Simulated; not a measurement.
# Au2Cl6Cs2, r2SCANh: a self-consistent calculation at fixed positions

Program: an electronic-structure code (development build), plane waves with its own PAW datasets. The cell is a known structure type with other elements put in, then strained and with its atoms displaced. It was generated, and needn't be a real material.

## Input

Lengths are in Å, energies in eV and positions fractional. Keys for the starting density, mixing and convergence are left out.

```yaml
crystal:
  lattice:
    - [0.077208, 7.634186, -0.032003]
    - [7.517001, 0.077208, 0.036951]
    - [3.770136, 3.879054, -5.538104]
  atoms:
    - { symbol: Au, position: [0.996742, 0.002945, 0.024536] }
    - { symbol: Au, position: [0.508821, 0.505922, 0.97632] }
    - { symbol: Cl, position: [0.225033, 0.20552, 0.007267] }
    - { symbol: Cl, position: [0.239171, 0.797034, 0.988418] }
    - { symbol: Cl, position: [0.750022, 0.792478, 0.987216] }
    - { symbol: Cl, position: [0.726015, 0.187581, 0.04145] }
    - { symbol: Cl, position: [0.71977, 0.67527, 0.574626] }
    - { symbol: Cl, position: [0.257528, 0.28152, 0.442335] }
    - { symbol: Cs, position: [0.753346, 0.210942, 0.482368] }
    - { symbol: Cs, position: [0.232392, 0.701101, 0.55105] }
kpoints:
  mp_grid: { grid: [2, 2, 2], shift: [0, 0, 0] }
magnetization:
  spin_polarized: false
scf:
  occupations: { method: fermi_dirac, width: 0.0819 }
hamiltonian:
  pseudopotentials: { kind: paw }
  xc: r2scanh
basis:
  ecutwfc: 500
```

## Result

The hybrid ran on the mesh above. Its free energy and density were then corrected to a 3×3×3 mesh, by adding the change that an r2SCAN run showed between the two meshes.

- Free energy: -44208.8573 eV per cell, -4420.8857 eV per atom (its zero depends on the PAW datasets)
- Valence electrons: 98
- k-points at the start of the run: 8
- Spin: not polarised

Electrons near each atom are the smooth valence density's integral over a sphere (radii in Å: Au 1.40, Cl 1.28, Cs 1.40). The spheres may overlap, only waves up to 11 Å⁻¹ are summed, and the values aren't ionic charges.

| Atom | Electrons |
|---|---|
| Au 1 | 17.78 |
| Au 2 | 17.75 |
| Cl 3 | 6.26 |
| Cl 4 | 6.19 |
| Cl 5 | 6.13 |
| Cl 6 | 6.18 |
| Cl 7 | 6.30 |
| Cl 8 | 6.17 |
| Cs 9 | 6.67 |
| Cs 10 | 6.67 |

Long-wave Fourier components of the smooth valence density, as the integral over the cell of the density times exp(-iG·r), in electrons:

| h k l | d, Å | Re | Im |
|---|---|---|---|
| 1 0 1 | 6.311 | -0.04 | -3.81 |
| 1 0 0 | 6.261 | -0.17 | 1.24 |
| 0 1 0 | 6.249 | 2.91 | -0.13 |
| 0 1 1 | 6.191 | 1.00 | -5.13 |
| 0 0 1 | 5.540 | 32.1 | 0.90 |
| 1 1 1 | 5.411 | 31.6 | -2.77 |
| 1 -1 0 | 5.301 | 31.5 | 2.55 |
| 1 1 0 | 3.873 | 27.7 | 0.40 |
| 1 1 2 | 3.869 | 26.8 | -2.65 |
| 1 -1 1 | 3.855 | 29.0 | -0.70 |
| 2 0 1 | 3.816 | 27.1 | -3.09 |
| 1 -1 -1 | 3.806 | 26.5 | -1.56 |
| 0 2 1 | 3.758 | 27.4 | 3.76 |
| 1 0 2 | 3.336 | 4.39 | -6.65 |

This state isn't known to be the ground state.
